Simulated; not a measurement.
# Cu6Se6, r2SCAN: a self-consistent calculation at fixed positions

Program: an electronic-structure code (development build), plane waves with its own PAW datasets. The cell is strained, with displaced atoms. It was generated, and needn't be a real material.

## Input

Lengths are in Å, energies in eV and positions fractional. Keys for the starting density, mixing and convergence are left out.

```yaml
crystal:
  lattice:
    - [3.94087, -0.010615, 0.015819]
    - [-1.979627, 3.371264, -0.029566]
    - [0.069294, -0.109537, 16.681901]
  atoms:
    - { symbol: Cu, position: [0.309992, 0.658026, 0.757331] }
    - { symbol: Cu, position: [0.644702, 0.362776, 0.242272] }
    - { symbol: Cu, position: [0.335341, 0.652154, 0.109997] }
    - { symbol: Cu, position: [0.67491, 0.317054, 0.609462] }
    - { symbol: Cu, position: [0.305613, 0.644214, 0.404432] }
    - { symbol: Cu, position: [0.677694, 0.343949, 0.907426] }
    - { symbol: Se, position: [0.335447, 0.66466, 0.250882] }
    - { symbol: Se, position: [0.660896, 0.33582, 0.747029] }
    - { symbol: Se, position: [0.957612, 0.990499, 0.070662] }
    - { symbol: Se, position: [0.98082, 0.962466, 0.564283] }
    - { symbol: Se, position: [0.005521, 0.003912, 0.431528] }
    - { symbol: Se, position: [0.023724, 0.077009, 0.940427] }
kpoints:
  mp_grid: { grid: [5, 5, 1], shift: [0.5, 0.0, 0.5] }
magnetization:
  spin_polarized: false
scf:
  occupations: { method: methfessel_paxton, width: 0.2245 }
  lower_state_search: "off"
hamiltonian:
  pseudopotentials: { kind: paw }
  xc: r2scan
basis:
  ecutwfc: 500
```

## Result

- Free energy: -72656.8445 eV per cell, -6054.7370 eV per atom (its zero depends on the PAW datasets)
- Energy extrapolated to zero smearing: -72656.8393 eV per cell
- Valence electrons: 210
- k-points at the start of the run: 13
- Spin: not polarised

Electrons near each atom are the smooth valence density's integral over a sphere (radii in Å: Cu 1.40, Se 1.40). The spheres may overlap, only waves up to 11 Å⁻¹ are summed, and the values aren't ionic charges.

| Atom | Electrons |
|---|---|
| Cu 1 | 18.76 |
| Cu 2 | 18.90 |
| Cu 3 | 18.84 |
| Cu 4 | 18.76 |
| Cu 5 | 18.80 |
| Cu 6 | 18.74 |
| Se 7 | 15.52 |
| Se 8 | 15.41 |
| Se 9 | 15.41 |
| Se 10 | 15.29 |
| Se 11 | 15.42 |
| Se 12 | 15.45 |

Long-wave Fourier components of the smooth valence density, as the integral over the cell of the density times exp(-iG·r), in electrons:

| h k l | d, Å | Re | Im |
|---|---|---|---|
| 0 0 1 | 16.680 | 1.64 | -1.73 |
| 0 0 2 | 8.340 | -4.97 | -3.46 |
| 0 0 3 | 5.560 | -2.49 | -1.04 |
| 0 0 4 | 4.170 | 0.04 | 11.6 |
| 1 -1 0 | 3.409 | -8.87 | 3.94 |
| 1 0 0 | 3.393 | -8.12 | -0.13 |
| 0 1 0 | 3.366 | -18.6 | -3.19 |
| 1 -1 1 | 3.349 | 26.0 | -3.26 |
| 0 0 5 | 3.336 | 7.01 | 4.27 |
| 1 -1 -1 | 3.331 | -22.5 | 13.6 |
| 1 0 1 | 3.325 | -27.8 | 5.19 |
| 1 0 -1 | 3.325 | 22.1 | 0.24 |
| 0 1 -1 | 3.308 | -29.9 | -8.81 |
| 0 1 1 | 3.291 | 24.2 | -4.26 |

This state isn't known to be the ground state.
